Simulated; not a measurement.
# Be8Fe4, a composed functional: a self-consistent calculation at fixed positions

Program: an electronic-structure code (development build), plane waves with its own PAW datasets. The cell is a slab in vacuum. It was generated, and needn't be a real material.

## Input

Lengths are in Å, energies in eV and positions fractional. Keys for the starting density, mixing and convergence are left out.

```yaml
crystal:
  lattice:
    - [7.432932, 0.0, 0.0]
    - [-3.871927, -7.343298, 0.0]
    - [0.0, 0.0, 18.74551833]
  atoms:
    - { symbol: Be, position: [0.510486, 0.223057, 0.48382959] }
    - { symbol: Be, position: [0.346599, 0.70362, 0.48349538] }
    - { symbol: Be, position: [0.015522, 0.213137, 0.49080778] }
    - { symbol: Be, position: [0.083756, 0.664373, 0.54056907] }
    - { symbol: Be, position: [0.254185, 0.17681, 0.54332989] }
    - { symbol: Be, position: [0.587276, 0.676634, 0.54655828] }
    - { symbol: Be, position: [0.311899, 0.959148, 0.51664103] }
    - { symbol: Be, position: [0.06598, 0.467607, 0.45759316] }
    - { symbol: Fe, position: [0.654837, 0.00048, 0.52717046] }
    - { symbol: Fe, position: [0.763193, 0.54654, 0.46491693] }
    - { symbol: Fe, position: [0.369588, 0.439222, 0.45344172] }
    - { symbol: Fe, position: [0.932182, 0.8729, 0.50927407] }
kpoints:
  mp_grid: { grid: [3, 3, 1], shift: [0.5, 0.0, 0.0] }
magnetization:
  spin_polarized: false
scf:
  occupations: { method: fermi_dirac, width: 0.0602 }
  lower_state_search: "off"
hamiltonian:
  pseudopotentials: { kind: paw }
  xc: { exchange: pbe, correlation: lyp }
efield:
  axis: 3
  dipole_correction: true
  amplitude: 0.036
basis:
  ecutwfc: 420
```

## Result

- Free energy: -18646.5747 eV per cell, -1553.8812 eV per atom (its zero depends on the PAW datasets)
- Energy extrapolated to zero smearing: -18646.3887 eV per cell
- Valence electrons: 80
- k-points at the start of the run: 5
- Spin: not polarised

Electrons near each atom are the smooth valence density's integral over a sphere (radii in Å: Be 1.31, Fe 1.40). The spheres may overlap, only waves up to 11 Å⁻¹ are summed, and the values aren't ionic charges.

| Atom | Electrons |
|---|---|
| Be 1 | 1.66 |
| Be 2 | 1.83 |
| Be 3 | 1.66 |
| Be 4 | 1.60 |
| Be 5 | 1.68 |
| Be 6 | 1.51 |
| Be 7 | 1.86 |
| Be 8 | 1.76 |
| Fe 9 | 15.17 |
| Fe 10 | 15.25 |
| Fe 11 | 15.35 |
| Fe 12 | 15.27 |

Long-wave Fourier components of the smooth valence density, as its integral over the cell times exp(-iG·r), in electrons:

| h k l | d, Å | Re | Im |
|---|---|---|---|
| 0 0 1 | 18.745 | -77.2 | -3.71 |
| 0 0 2 | 9.373 | 69.4 | 6.87 |
| 0 1 0 | 7.343 | -3.35 | 9.31 |
| 0 1 1 | 6.837 | 0.73 | 1.27 |
| 0 1 -1 | 6.837 | 4.44 | -19.9 |
| 1 -1 0 | 6.688 | 20.2 | -1.17 |
| 1 0 0 | 6.575 | -3.76 | 17.4 |
| 1 -1 1 | 6.299 | -22.0 | -3.10 |
| 1 -1 -1 | 6.299 | -17.0 | 5.62 |
| 0 0 3 | 6.248 | -58.2 | -9.06 |
| 1 0 1 | 6.204 | 1.18 | -15.6 |
| 1 0 -1 | 6.204 | 5.38 | -19.0 |
| 0 1 2 | 5.780 | 2.98 | -10.7 |
| 0 1 -2 | 5.780 | -3.84 | 29.2 |

This state isn't known to be the ground state.
